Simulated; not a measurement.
# C4N8Hg4, PBE: a self-consistent calculation at fixed positions

Program: an electronic-structure code (development build), plane waves with its own PAW datasets. The cell is strained, with displaced atoms. It was generated, and needn't be a real material.

## Input

Lengths are in Å, energies in eV and positions fractional. Keys for the starting density, mixing and convergence are left out.

```yaml
crystal:
  lattice:
    - [6.989013, 0.007598, -0.01591]
    - [0.007739, 7.181335, 0.022201]
    - [-2.243647, 0.013803, 5.32144]
  atoms:
    - { symbol: C, position: [0.235288, 0.110191, 0.430187] }
    - { symbol: C, position: [0.266456, 0.630968, 0.556713] }
    - { symbol: C, position: [0.765402, 0.886057, 0.56072] }
    - { symbol: C, position: [0.73004, 0.377837, 0.421313] }
    - { symbol: "N", position: [0.218532, 0.119529, 0.203071] }
    - { symbol: "N", position: [0.272008, 0.630087, 0.809225] }
    - { symbol: "N", position: [0.773491, 0.873038, 0.818029] }
    - { symbol: "N", position: [0.726888, 0.381176, 0.193354] }
    - { symbol: "N", position: [0.293345, 0.126403, 0.653725] }
    - { symbol: "N", position: [0.190755, 0.626543, 0.333898] }
    - { symbol: "N", position: [0.697546, 0.870555, 0.342563] }
    - { symbol: "N", position: [0.797253, 0.381685, 0.637432] }
    - { symbol: Hg, position: [0.765744, 0.132406, 0.996032] }
    - { symbol: Hg, position: [0.748269, 0.628812, 0.996007] }
    - { symbol: Hg, position: [0.243777, 0.8699, 0.992025] }
    - { symbol: Hg, position: [0.246036, 0.378935, 0.980398] }
kpoints:
  mp_grid: { grid: [3, 3, 4], shift: [0.0, 0.0, 0.5] }
magnetization:
  spin_polarized: false
scf:
  occupations: { method: fermi_dirac }
  lower_state_search: "off"
hamiltonian:
  pseudopotentials: { kind: paw }
  xc: pbe
basis:
  ecutwfc: 420
```

## Result

- Free energy: -59319.0451 eV per cell, -3707.4403 eV per atom (its zero depends on the PAW datasets)
- Energy extrapolated to zero smearing: -59319.0446 eV per cell
- Valence electrons: 136
- k-points at the start of the run: 18
- Spin: not polarised

Electrons near each atom are the smooth valence density's integral over a sphere (radii in Å: C 1.06, N 1.02, Hg 1.40). The spheres may overlap, only waves up to 11 Å⁻¹ are summed, and the values aren't ionic charges.

| Atom | Electrons |
|---|---|
| C 1 | 5.19 |
| C 2 | 4.79 |
| C 3 | 4.82 |
| C 4 | 5.27 |
| N 5 | 5.19 |
| N 6 | 5.01 |
| N 7 | 4.96 |
| N 8 | 5.18 |
| N 9 | 5.24 |
| N 10 | 5.25 |
| N 11 | 5.29 |
| N 12 | 5.36 |
| Hg 13 | 18.50 |
| Hg 14 | 18.57 |
| Hg 15 | 18.53 |
| Hg 16 | 18.47 |

Long-wave Fourier components of the smooth valence density, as the integral over the cell of the density times exp(-iG·r), in electrons:

| h k l | d, Å | Re | Im |
|---|---|---|---|
| 0 1 0 | 7.181 | -0.74 | 1.24 |
| 1 0 0 | 6.434 | 3.13 | 0.00 |
| 0 0 1 | 5.316 | 51.7 | 2.47 |
| 1 0 -1 | 5.220 | 0.11 | 0.35 |
| 1 1 0 | 4.802 | 1.37 | -1.68 |
| 1 -1 0 | 4.782 | -0.69 | 0.58 |
| 0 1 1 | 4.285 | -4.44 | 0.54 |
| 0 1 -1 | 4.260 | 2.55 | 1.62 |
| 1 -1 -1 | 4.227 | 8.44 | 1.14 |
| 1 1 -1 | 4.217 | 9.74 | 1.15 |
| 0 2 0 | 3.591 | -1.27 | 0.06 |
| 1 0 1 | 3.484 | 4.07 | -0.14 |
| 2 0 -1 | 3.403 | -31.5 | 3.43 |
| 2 0 0 | 3.217 | -86.1 | -0.62 |

This state isn't known to be the ground state.
